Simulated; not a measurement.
# Pt4Ga4, r2SCAN: a self-consistent calculation at fixed positions

Program: an electronic-structure code (development build), plane waves with its own PAW datasets. The cell is a known structure type with other elements put in, at an estimated volume. It was generated, and needn't be a real material.

## Input

Lengths are in Å, energies in eV and positions fractional. Keys for the starting density, mixing and convergence are left out.

```yaml
crystal:
  lattice:
    - [5.688472, 0.0, 0.0]
    - [0.0, 3.677265, 0.0]
    - [0.0, 0.0, 6.051524]
  atoms:
    - { symbol: Pt, position: [0.9995, 0.25, 0.1908] }
    - { symbol: Pt, position: [0.5005, 0.75, 0.6908] }
    - { symbol: Pt, position: [0.4995, 0.25, 0.3092] }
    - { symbol: Pt, position: [0.0005, 0.75, 0.8092] }
    - { symbol: Ga, position: [0.185, 0.25, 0.59] }
    - { symbol: Ga, position: [0.315, 0.75, 0.09] }
    - { symbol: Ga, position: [0.685, 0.25, 0.91] }
    - { symbol: Ga, position: [0.815, 0.75, 0.41] }
kpoints:
  mp_grid: { grid: [3, 5, 3], shift: [0.5, 0.5, 0.0] }
magnetization:
  spin_polarized: false
scf:
  occupations: { method: fermi_dirac }
  lower_state_search: "off"
hamiltonian:
  pseudopotentials: { kind: paw }
  xc: r2scan
basis:
  ecutwfc: 500
```

## Result

- Free energy: -65313.6443 eV per cell, -8164.2055 eV per atom (its zero depends on the PAW datasets)
- Energy extrapolated to zero smearing: -65313.6057 eV per cell
- Valence electrons: 124
- k-points at the start of the run: 12
- Spin: not polarised

Electrons near each atom are the smooth valence density's integral over a sphere (radii in Å: Pt 1.40, Ga 1.40). The spheres may overlap, only waves up to 11 Å⁻¹ are summed, and the values aren't ionic charges.

| Atom | Electrons |
|---|---|
| Pt 1 | 17.22 |
| Pt 2 | 17.22 |
| Pt 3 | 17.22 |
| Pt 4 | 17.22 |
| Ga 5 | 12.39 |
| Ga 6 | 12.39 |
| Ga 7 | 12.39 |
| Ga 8 | 12.39 |

Long-wave Fourier components of the smooth valence density, as the integral over the cell of the density times exp(-iG·r), in electrons:

| h k l | d, Å | Re | Im |
|---|---|---|---|
| 1 0 1 | 4.145 | 5.79 | 0.00 |
| 1 0 -1 | 4.145 | 5.79 | 0.00 |
| 0 1 1 | 3.143 | -22.4 | 0.00 |
| 0 1 -1 | 3.143 | 22.4 | 0.00 |
| 0 0 2 | 3.026 | -16.8 | 0.00 |
| 2 0 0 | 2.844 | 17.2 | 0.00 |
| 1 1 1 | 2.751 | 26.8 | 0.00 |
| 1 1 -1 | 2.751 | 26.8 | 0.00 |
| 1 -1 1 | 2.751 | -26.8 | 0.00 |
| 1 -1 -1 | 2.751 | -26.8 | 0.00 |
| 1 0 2 | 2.671 | -28.0 | 0.00 |
| 1 0 -2 | 2.671 | 28.0 | 0.00 |
| 2 0 1 | 2.574 | 13.3 | 0.00 |
| 2 0 -1 | 2.574 | -13.3 | 0.00 |

This state isn't known to be the ground state.
